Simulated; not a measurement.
# Er2P2Be8, r2SCAN: a self-consistent calculation at fixed positions

Program: an electronic-structure code (development build), plane waves with its own PAW datasets. The cell is a known structure type with other elements put in, at an estimated volume. It was generated, and needn't be a real material.

## Input

Lengths are in Å, energies in eV and positions fractional. Keys for the starting density, mixing and convergence are left out.

```yaml
crystal:
  lattice:
    - [-3.46868389, 3.46868389, 3.04520489]
    - [3.46868389, -3.46868389, 3.04520489]
    - [3.46868389, 3.46868389, -3.04520489]
  atoms:
    - { symbol: Er, position: [0.875, 0.125, 0.75] }
    - { symbol: Er, position: [0.125, 0.875, 0.25] }
    - { symbol: P, position: [0.625, 0.375, 0.25] }
    - { symbol: P, position: [0.375, 0.625, 0.75] }
    - { symbol: Be, position: [0.6447, 0.2175, 0.4272] }
    - { symbol: Be, position: [0.2175, 0.2903, 0.5728] }
    - { symbol: Be, position: [0.2903, 0.2175, 0.0728] }
    - { symbol: Be, position: [0.2175, 0.6447, 0.9272] }
    - { symbol: Be, position: [0.3553, 0.7825, 0.5728] }
    - { symbol: Be, position: [0.7825, 0.3553, 0.0728] }
    - { symbol: Be, position: [0.7097, 0.7825, 0.9272] }
    - { symbol: Be, position: [0.7825, 0.7097, 0.4272] }
kpoints:
  mp_grid: { grid: [4, 4, 4], shift: [0.5, 0.5, 0.5] }
magnetization:
  spin_polarized: false
scf:
  occupations: { method: fermi_dirac }
  lower_state_search: standard
hamiltonian:
  pseudopotentials: { kind: paw }
  xc: r2scan
basis:
  ecutwfc: 500
```

## Result

- Free energy: -26421.4482 eV per cell, -2201.7873 eV per atom (its zero depends on the PAW datasets)
- Energy extrapolated to zero smearing: -26421.0430 eV per cell
- Valence electrons: 70
- k-points at the start of the run: 32 (the crystal's symmetry wasn't imposed)
- Spin: not polarised

Electrons near each atom are the smooth valence density's integral over a sphere (radii in Å: Er 1.40, P 1.39, Be 1.31). The spheres may overlap, only waves up to 11 Å⁻¹ are summed, and the values aren't ionic charges.

| Atom | Electrons |
|---|---|
| Er 1 | 20.69 |
| Er 2 | 20.69 |
| P 3 | 6.29 |
| P 4 | 6.29 |
| Be 5 | 2.85 |
| Be 6 | 2.85 |
| Be 7 | 2.85 |
| Be 8 | 2.85 |
| Be 9 | 2.85 |
| Be 10 | 2.85 |
| Be 11 | 2.85 |
| Be 12 | 2.85 |

Long-wave Fourier components of the smooth valence density, as its integral over the cell times exp(-iG·r), in electrons:

| h k l | d, Å | Re | Im |
|---|---|---|---|
| 0 1 0 | 4.577 | 19.7 | 0.00 |
| 0 1 -1 | 4.577 | -19.7 | 0.00 |
| 1 0 0 | 4.577 | 19.7 | 0.00 |
| 1 0 -1 | 4.577 | 19.7 | 0.00 |
| 1 -1 1 | 3.469 | -37.9 | 0.00 |
| 1 -1 -1 | 3.469 | 37.9 | 0.00 |
| 0 1 1 | 2.764 | 15.8 | 0.00 |
| 0 1 -2 | 2.764 | -15.8 | 0.00 |
| 1 0 1 | 2.764 | -15.8 | 0.00 |
| 1 0 -2 | 2.764 | -15.8 | 0.00 |
| 1 -2 0 | 2.764 | -15.8 | 0.00 |
| 1 -2 1 | 2.764 | -15.8 | 0.00 |
| 2 -1 0 | 2.764 | -15.8 | 0.00 |
| 2 -1 -1 | 2.764 | 15.8 | 0.00 |

This state isn't known to be the ground state.
